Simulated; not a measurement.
# Pd4Lu4Ag2, r2SCAN: a self-consistent calculation at fixed positions

Program: an electronic-structure code (development build), plane waves with its own PAW datasets. The cell is a known structure type with other elements put in, then strained and with its atoms displaced. It was generated, and needn't be a real material.

## Input

Lengths are in Å, energies in eV and positions fractional. Keys for the starting density, mixing and convergence are left out.

```yaml
crystal:
  lattice:
    - [7.36764, -0.027691, -0.001613]
    - [-0.027691, 7.594133, 0.173468]
    - [-0.000746, 0.080271, 3.23207]
  atoms:
    - { symbol: Pd, position: [0.368078, 0.8729, 0.028544] }
    - { symbol: Pd, position: [0.130893, 0.379095, 0.986934] }
    - { symbol: Pd, position: [0.627348, 0.135833, 0.012501] }
    - { symbol: Pd, position: [0.870362, 0.633858, 0.009407] }
    - { symbol: Lu, position: [0.165922, 0.660543, 0.490705] }
    - { symbol: Lu, position: [0.332312, 0.174825, 0.509491] }
    - { symbol: Lu, position: [0.833301, 0.327035, 0.504319] }
    - { symbol: Lu, position: [0.674595, 0.83877, 0.512551] }
    - { symbol: Ag, position: [0.992058, 0.998238, 0.011777] }
    - { symbol: Ag, position: [0.500574, 0.497869, 0.000617] }
kpoints:
  mp_grid: { grid: [3, 3, 6], shift: [0.5, 0.5, 0.0] }
magnetization:
  spin_polarized: false
scf:
  occupations: { method: fermi_dirac, width: 0.0964 }
  lower_state_search: "off"
hamiltonian:
  pseudopotentials: { kind: paw }
  xc: r2scan
basis:
  ecutwfc: 500
```

## Result

- Free energy: -102132.0252 eV per cell, -10213.2025 eV per atom (its zero depends on the PAW datasets)
- Energy extrapolated to zero smearing: -102131.9262 eV per cell
- Valence electrons: 210
- k-points at the start of the run: 28
- Spin: not polarised

Electrons near each atom are the smooth valence density's integral over a sphere (radii in Å: Pd 1.40, Lu 1.40, Ag 1.40). The spheres may overlap, only waves up to 11 Å⁻¹ are summed, and the values aren't ionic charges.

| Atom | Electrons |
|---|---|
| Pd 1 | 17.59 |
| Pd 2 | 17.70 |
| Pd 3 | 17.69 |
| Pd 4 | 17.66 |
| Lu 5 | 23.15 |
| Lu 6 | 23.09 |
| Lu 7 | 23.11 |
| Lu 8 | 23.09 |
| Ag 9 | 18.15 |
| Ag 10 | 18.15 |

Long-wave Fourier components of the smooth valence density, as its integral over the cell times exp(-iG·r), in electrons:

| h k l | d, Å | Re | Im |
|---|---|---|---|
| 0 1 0 | 7.587 | -0.94 | -1.59 |
| 1 0 0 | 7.367 | 1.12 | 1.06 |
| 1 -1 0 | 5.305 | -16.9 | 1.18 |
| 1 1 0 | 5.266 | -17.6 | 6.21 |
| 0 2 0 | 3.794 | -13.1 | 1.10 |
| 2 0 0 | 3.684 | -14.5 | 2.14 |
| 1 -2 0 | 3.383 | 18.7 | -0.91 |
| 1 2 0 | 3.363 | -17.3 | -2.64 |
| 2 -1 0 | 3.324 | -18.0 | 3.75 |
| 2 1 0 | 3.304 | 16.5 | 2.39 |
| 0 0 1 | 3.229 | 4.36 | -2.02 |
| 0 1 1 | 3.024 | 2.74 | -0.17 |
| 1 0 -1 | 2.958 | 0.26 | 0.17 |
| 1 0 1 | 2.958 | -2.13 | 0.07 |

This state isn't known to be the ground state.
